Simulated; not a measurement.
# TlNd3, a composed functional: a self-consistent calculation at fixed positions

Program: an electronic-structure code (development build), plane waves with its own PAW datasets. The cell matches entry 1523454 of the Crystallography Open Database, at 1.018 times its volume per atom.

## Input

Lengths are in Å, energies in eV and positions fractional. Keys for the starting density, mixing and convergence are left out.

```yaml
crystal:
  lattice:
    - [4.951186, 0.0, 0.0]
    - [0.0, 4.951186, 0.0]
    - [0.0, 0.0, 4.951186]
  atoms:
    - { symbol: Tl, position: [0.0, 0.0, 0.0] }
    - { symbol: Nd, position: [0.0, 0.5, 0.5] }
    - { symbol: Nd, position: [0.5, 0.0, 0.5] }
    - { symbol: Nd, position: [0.5, 0.5, 0.0] }
kpoints:
  mp_grid: { grid: [4, 4, 4], shift: [0.0, 0.0, 0.0] }
magnetization:
  spin_polarized: false
scf:
  occupations: { method: fermi_dirac }
  lower_state_search: standard
hamiltonian:
  pseudopotentials: { kind: paw }
  xc: { exchange: r2scan, correlation: pbesol }
basis:
  ecutwfc: 500
```

## Result

- Free energy: -33532.7134 eV per cell, -8383.1784 eV per atom (its zero depends on the PAW datasets)
- Energy extrapolated to zero smearing: -33532.3135 eV per cell
- Valence electrons: 55
- k-points at the start of the run: 36 (the crystal's symmetry wasn't imposed)
- Spin: not polarised

Electrons near each atom are the smooth valence density's integral over a sphere (radii in Å: Tl 1.40, Nd 1.40). The spheres may overlap, only waves up to 11 Å⁻¹ are summed, and the values aren't ionic charges.

| Atom | Electrons |
|---|---|
| Tl 1 | 11.41 |
| Nd 2 | 11.59 |
| Nd 3 | 11.59 |
| Nd 4 | 11.59 |

Long-wave Fourier components of the smooth valence density, as its integral over the cell times exp(-iG·r), in electrons:

| h k l | d, Å | Re | Im |
|---|---|---|---|
| 0 0 1 | 4.951 | -0.05 | 0.00 |
| 0 1 0 | 4.951 | -0.05 | 0.00 |
| 1 0 0 | 4.951 | -0.05 | 0.00 |
| 0 1 1 | 3.501 | 0.44 | 0.00 |
| 0 1 -1 | 3.501 | 0.43 | 0.00 |
| 1 0 1 | 3.501 | 0.44 | 0.00 |
| 1 0 -1 | 3.501 | 0.43 | 0.00 |
| 1 1 0 | 3.501 | 0.44 | 0.00 |
| 1 -1 0 | 3.501 | 0.43 | 0.00 |
| 1 1 1 | 2.859 | 24.8 | 0.00 |
| 1 1 -1 | 2.859 | 24.8 | 0.00 |
| 1 -1 1 | 2.859 | 24.8 | 0.00 |
| 1 -1 -1 | 2.859 | 24.8 | 0.00 |
| 0 0 2 | 2.476 | 20.3 | 0.00 |

This state isn't known to be the ground state.
